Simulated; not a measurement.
# PtSnZr, PBE: a self-consistent calculation at fixed positions

Program: an electronic-structure code (development build), plane waves with its own PAW datasets. The cell is a known structure type with other elements put in, at an estimated volume. It was generated, and needn't be a real material.

## Input

Lengths are in Å, energies in eV and positions fractional. Keys for the starting density, mixing and convergence are left out.

```yaml
crystal:
  lattice:
    - [0.0, 3.104061, 3.104061]
    - [3.104061, 0.0, 3.104061]
    - [3.104061, 3.104061, 0.0]
  atoms:
    - { symbol: Pt, position: [0.5, 0.5, 0.5] }
    - { symbol: Sn, position: [0.0, 0.0, 0.0] }
    - { symbol: Zr, position: [0.25, 0.25, 0.25] }
kpoints:
  mp_grid: { grid: [5, 5, 5], shift: [0.0, 0.0, 0.0] }
magnetization:
  spin_polarized: false
scf:
  occupations: { method: cold, width: 0.2582 }
  lower_state_search: "off"
hamiltonian:
  pseudopotentials: { kind: paw }
  xc: pbe
basis:
  ecutwfc: 420
```

## Result

- Free energy: -22731.3085 eV per cell, -7577.1028 eV per atom (its zero depends on the PAW datasets)
- Energy extrapolated to zero smearing: -22731.3122 eV per cell
- Valence electrons: 44
- k-points at the start of the run: 10
- Spin: not polarised

Electrons near each atom are the smooth valence density's integral over a sphere (radii in Å: Pt 1.40, Sn 1.40, Zr 1.40). The spheres may overlap, only waves up to 11 Å⁻¹ are summed, and the values aren't ionic charges.

| Atom | Electrons |
|---|---|
| Pt 1 | 17.13 |
| Sn 2 | 12.60 |
| Zr 3 | 10.50 |

Long-wave Fourier components of the smooth valence density, as its integral over the cell times exp(-iG·r), in electrons:

| h k l | d, Å | Re | Im |
|---|---|---|---|
| 0 1 0 | 3.584 | -3.17 | -7.11 |
| 1 0 0 | 3.584 | -3.17 | -7.11 |
| 0 0 1 | 3.584 | -3.17 | -7.11 |
| 1 1 1 | 3.584 | -3.17 | 7.11 |
| 0 1 1 | 3.104 | 13.4 | 0.00 |
| 1 0 1 | 3.104 | 13.4 | 0.00 |
| 1 1 0 | 3.104 | 13.4 | 0.00 |
| 0 1 -1 | 2.195 | 17.0 | 0.00 |
| 1 0 -1 | 2.195 | 17.0 | 0.00 |
| 1 1 2 | 2.195 | 17.0 | 0.00 |
| 1 2 1 | 2.195 | 17.0 | 0.00 |
| 1 -1 0 | 2.195 | 17.0 | 0.00 |
| 2 1 1 | 2.195 | 17.0 | 0.00 |
| 0 2 1 | 1.872 | -0.86 | 2.68 |

This state isn't known to be the ground state.
